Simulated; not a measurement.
# Co5DyRe2I4, a composed functional: a self-consistent calculation at fixed positions

Program: an electronic-structure code (development build), plane waves with its own PAW datasets. The cell is a stack of two films. It was generated, and needn't be a real material.

## Input

Lengths are in Å, energies in eV and positions fractional. Keys for the starting density, mixing and convergence are left out.

```yaml
crystal:
  lattice:
    - [4.148809, -0.014933, 0.01396]
    - [-0.016362, 4.567367, -0.01049]
    - [0.055012, -0.037728, 16.497739]
  atoms:
    - { symbol: Co, position: [0.80241, 0.282646, 0.133258] }
    - { symbol: Co, position: [0.781148, 0.776413, 0.225193] }
    - { symbol: Co, position: [0.289216, 0.534921, 0.18012] }
    - { symbol: Co, position: [0.292787, 0.280756, 0.045066] }
    - { symbol: Co, position: [0.290292, 0.022056, 0.180746] }
    - { symbol: Dy, position: [0.802283, 0.779326, 0.044277] }
    - { symbol: Re, position: [0.555039, 0.511563, 0.804462] }
    - { symbol: Re, position: [0.035833, 0.007598, 0.458296] }
    - { symbol: I, position: [0.541498, 0.012667, 0.904954] }
    - { symbol: I, position: [0.545103, 0.006808, 0.556415] }
    - { symbol: I, position: [0.04925, 0.498987, 0.363565] }
    - { symbol: I, position: [0.031364, 0.499206, 0.708886] }
kpoints:
  mp_grid: { grid: [4, 4, 2], shift: [0.0, 0.5, 0.0] }
magnetization:
  spin_polarized: false
scf:
  occupations: { method: fermi_dirac, width: 0.0164 }
  lower_state_search: standard
hamiltonian:
  pseudopotentials: { kind: paw }
  xc: { exchange: r2scan, correlation: pbe }
basis:
  ecutwfc: 500
```

## Result

- Free energy: -88120.0224 eV per cell, -7343.3352 eV per atom (its zero depends on the PAW datasets)
- Valence electrons: 203
- Spin: not polarised

Electrons near each atom are the smooth valence density's integral over a sphere (radii in Å: Co 1.39, Dy 1.40, Re 1.40, I 1.40). The spheres may overlap, only waves up to 11 Å⁻¹ are summed, and the values aren't ionic charges.

| Atom | Electrons |
|---|---|
| Co 1 | 16.74 |
| Co 2 | 16.46 |
| Co 3 | 16.79 |
| Co 4 | 16.50 |
| Co 5 | 16.76 |
| Dy 6 | 17.91 |
| Re 7 | 13.46 |
| Re 8 | 13.42 |
| I 9 | 15.15 |
| I 10 | 15.16 |
| I 11 | 15.05 |
| I 12 | 15.18 |

Long-wave Fourier components of the smooth valence density, as its integral over the cell times exp(-iG·r), in electrons:

| h k l | d, Å | Re | Im |
|---|---|---|---|
| 0 0 1 | 16.497 | 36.8 | -41.0 |
| 0 0 2 | 8.249 | -5.61 | -37.0 |
| 0 0 3 | 5.499 | -35.1 | -18.4 |
| 0 1 0 | 4.567 | -0.39 | 0.77 |
| 0 1 -1 | 4.407 | -10.3 | -0.74 |
| 0 1 1 | 4.396 | -0.89 | -10.1 |
| 1 0 0 | 4.149 | 1.82 | 2.16 |
| 0 0 4 | 4.124 | -0.16 | 15.0 |
| 1 0 1 | 4.030 | -29.7 | -14.0 |
| 1 0 -1 | 4.017 | -12.6 | 25.9 |
| 0 1 -2 | 4.003 | 49.4 | -11.6 |
| 0 1 2 | 3.988 | 33.4 | -15.6 |
| 1 0 2 | 3.716 | -9.27 | 5.47 |
| 1 0 -2 | 3.696 | -4.04 | 4.31 |

This state isn't known to be the ground state.
